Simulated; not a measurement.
# LiO3, r2SCAN: a self-consistent calculation at fixed positions

Program: an electronic-structure code (development build), plane waves with its own PAW datasets. The cell matches entry 1514091 of the Crystallography Open Database, at 1.023 times its volume per atom.

## Input

Lengths are in Å, energies in eV and positions fractional. Keys for the starting density, mixing and convergence are left out.

```yaml
crystal:
  lattice:
    - [-1.53814819, 2.48431337, 2.61832825]
    - [1.53814819, -2.48431337, 2.61832825]
    - [1.53814819, 2.48431337, -2.61832825]
  atoms:
    - { symbol: Li, position: [0.5139, 0.5139, 0.0] }
    - { symbol: O, position: [0.0221, 0.0221, 0.0] }
    - { symbol: O, position: [0.1024, 0.8721, 0.2303] }
    - { symbol: O, position: [0.6418, 0.8721, 0.7697] }
kpoints:
  mp_grid: { grid: [5, 7, 7], shift: [0.5, 0.5, 0.5] }
magnetization:
  spin_polarized: false
scf:
  occupations: { method: fermi_dirac }
  lower_state_search: "off"
hamiltonian:
  pseudopotentials: { kind: paw }
  xc: r2scan
basis:
  ecutwfc: 500
```

## Result

- Free energy: -1905.4162 eV per cell, -476.3540 eV per atom (its zero depends on the PAW datasets)
- Energy extrapolated to zero smearing: -1905.3884 eV per cell
- Valence electrons: 21
- k-points at the start of the run: 123
- Spin: not polarised

Electrons near each atom are the smooth valence density's integral over a sphere (radii in Å: Li 1.40, O 0.95). The spheres may overlap, only waves up to 11 Å⁻¹ are summed, and the values aren't ionic charges.

| Atom | Electrons |
|---|---|
| Li 1 | 2.97 |
| O 2 | 5.81 |
| O 3 | 5.70 |
| O 4 | 5.70 |

Long-wave Fourier components of the smooth valence density, as the integral over the cell of the density times exp(-iG·r), in electrons:

| h k l | d, Å | Re | Im |
|---|---|---|---|
| 0 1 -1 | 3.604 | 3.27 | 0.34 |
| 1 0 0 | 3.604 | 3.27 | 0.34 |
| 1 0 -1 | 2.652 | 7.48 | 5.29 |
| 0 1 0 | 2.652 | 7.48 | 5.29 |
| 1 1 -1 | 2.618 | 4.93 | 6.36 |
| 0 0 1 | 2.616 | 6.39 | 0.00 |
| 1 -1 0 | 2.616 | 6.39 | 0.00 |
| 1 -1 1 | 2.484 | -2.15 | 0.00 |
| 1 1 -2 | 1.851 | 3.62 | -0.47 |
| 1 1 0 | 1.851 | 3.62 | -0.47 |
| 2 0 -1 | 1.851 | 3.62 | -0.47 |
| 0 2 -1 | 1.851 | 3.62 | -0.47 |
| 0 1 -2 | 1.813 | -2.40 | -3.90 |
| 1 0 1 | 1.813 | -2.40 | -3.90 |

This state isn't known to be the ground state.
